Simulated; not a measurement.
# BaHGeGa, PBEsol: a self-consistent calculation at fixed positions

Program: an electronic-structure code (development build), plane waves with its own PAW datasets. The cell is a known structure type with other elements put in, at an estimated volume. It was generated, and needn't be a real material.

## Input

Lengths are in Å, energies in eV and positions fractional. Keys for the starting density, mixing and convergence are left out.

```yaml
crystal:
  lattice:
    - [4.309367, 0.0, 0.0]
    - [-2.154683, 3.732023, 0.0]
    - [0.0, 0.0, 5.279938]
  atoms:
    - { symbol: Ba, position: [0.0, 0.0, 0.0] }
    - { symbol: H, position: [0.6667, 0.3333, 0.8759] }
    - { symbol: Ge, position: [0.3333, 0.6667, 0.4555] }
    - { symbol: Ga, position: [0.6667, 0.3333, 0.5423] }
kpoints:
  mp_grid: { grid: [5, 5, 4], shift: [0.0, 0.0, 0.5] }
magnetization:
  spin_polarized: false
scf:
  occupations: { method: fermi_dirac, width: 0.0231 }
  lower_state_search: "off"
hamiltonian:
  pseudopotentials: { kind: paw }
  xc: pbesol
basis:
  ecutwfc: 420
```

## Result

- Free energy: -13877.1098 eV per cell, -3469.2775 eV per atom (its zero depends on the PAW datasets)
- Energy extrapolated to zero smearing: -13877.1098 eV per cell
- Valence electrons: 38
- k-points at the start of the run: 30
- Spin: not polarised

Electrons near each atom are the smooth valence density's integral over a sphere (radii in Å: Ba 1.40, H 0.66, Ge 1.40, Ga 1.40). The spheres may overlap, only waves up to 11 Å⁻¹ are summed, and the values aren't ionic charges.

| Atom | Electrons |
|---|---|
| Ba 1 | 7.39 |
| H 2 | 0.66 |
| Ge 3 | 12.98 |
| Ga 4 | 12.15 |

Long-wave Fourier components of the smooth valence density, as its integral over the cell times exp(-iG·r), in electrons:

| h k l | d, Å | Re | Im |
|---|---|---|---|
| 0 0 1 | 5.280 | -15.3 | 0.23 |
| 0 1 0 | 3.732 | -6.14 | 0.00 |
| 1 0 0 | 3.732 | -6.14 | 0.00 |
| 1 -1 0 | 3.732 | -6.15 | 0.00 |
| 0 1 1 | 3.048 | 17.2 | -1.04 |
| 0 1 -1 | 3.048 | 7.47 | -0.85 |
| 1 0 1 | 3.048 | 7.47 | 0.85 |
| 1 0 -1 | 3.048 | 17.2 | 1.04 |
| 1 -1 1 | 3.048 | 17.3 | -1.04 |
| 1 -1 -1 | 3.048 | 7.48 | -0.85 |
| 0 0 2 | 2.640 | 17.3 | 1.11 |
| 0 1 2 | 2.155 | -11.3 | -0.33 |
| 0 1 -2 | 2.155 | 1.29 | 0.57 |
| 1 0 2 | 2.155 | 1.29 | -0.57 |

This state isn't known to be the ground state.
